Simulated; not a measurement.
# Ir2Te4O4, r2SCAN: a self-consistent calculation at fixed positions

Program: an electronic-structure code (development build), plane waves with its own PAW datasets. The cell is a known structure type with other elements put in, at an estimated volume. It was generated, and needn't be a real material.

## Input

Lengths are in Å, energies in eV and positions fractional. Keys for the starting density, mixing and convergence are left out.

```yaml
crystal:
  lattice:
    - [3.685504, 0.0, 0.0]
    - [-1.842752, 3.191743, 0.0]
    - [0.0, 0.0, 14.76279]
  atoms:
    - { symbol: Ir, position: [0.3333, 0.6667, 0.25] }
    - { symbol: Ir, position: [0.6666, 0.3333, 0.75] }
    - { symbol: Te, position: [0.3333, 0.6667, 0.58729] }
    - { symbol: Te, position: [0.6666, 0.3333, 0.08729] }
    - { symbol: Te, position: [0.3333, 0.6667, 0.91271] }
    - { symbol: Te, position: [0.6667, 0.3334, 0.41271] }
    - { symbol: O, position: [0.0, 0.0, 0.1658] }
    - { symbol: O, position: [0.0, 0.0, 0.6658] }
    - { symbol: O, position: [0.0, 0.0, 0.3342] }
    - { symbol: O, position: [0.0, 0.0, 0.8342] }
kpoints:
  mp_grid: { grid: [6, 6, 2], shift: [0.0, 0.0, 0.0] }
magnetization:
  spin_polarized: false
scf:
  occupations: { method: fermi_dirac, width: 0.064 }
  lower_state_search: "off"
hamiltonian:
  pseudopotentials: { kind: paw }
  xc: r2scan
basis:
  ecutwfc: 500
```

## Result

- Free energy: -54131.7331 eV per cell, -5413.1733 eV per atom (its zero depends on the PAW datasets)
- Energy extrapolated to zero smearing: -54131.6817 eV per cell
- Valence electrons: 122
- k-points at the start of the run: 40
- Spin: not polarised

Electrons near each atom are the smooth valence density's integral over a sphere (radii in Å: Ir 1.40, Te 1.40, O 0.95). The spheres may overlap, only waves up to 11 Å⁻¹ are summed, and the values aren't ionic charges.

| Atom | Electrons |
|---|---|
| Ir 1 | 15.48 |
| Ir 2 | 15.48 |
| Te 3 | 13.85 |
| Te 4 | 13.85 |
| Te 5 | 13.85 |
| Te 6 | 13.85 |
| O 7 | 5.49 |
| O 8 | 5.49 |
| O 9 | 5.49 |
| O 10 | 5.49 |

Long-wave Fourier components of the smooth valence density, as its integral over the cell times exp(-iG·r), in electrons:

| h k l | d, Å | Re | Im |
|---|---|---|---|
| 0 0 2 | 7.381 | -15.8 | 0.00 |
| 0 0 4 | 3.691 | -11.7 | 0.00 |
| 0 1 0 | 3.192 | -11.9 | 0.00 |
| 1 0 0 | 3.192 | -11.9 | -0.01 |
| 1 -1 0 | 3.192 | -11.9 | -0.01 |
| 0 1 1 | 3.120 | 0.52 | 0.00 |
| 0 1 -1 | 3.120 | -0.51 | -0.01 |
| 1 0 1 | 3.120 | -0.52 | -0.01 |
| 1 0 -1 | 3.120 | 0.51 | 0.00 |
| 1 -1 1 | 3.120 | 0.51 | 0.00 |
| 1 -1 -1 | 3.120 | -0.51 | 0.00 |
| 0 1 2 | 2.930 | -7.12 | 0.00 |
| 0 1 -2 | 2.930 | -7.11 | 0.01 |
| 1 0 2 | 2.930 | -7.11 | 0.01 |

This state isn't known to be the ground state.
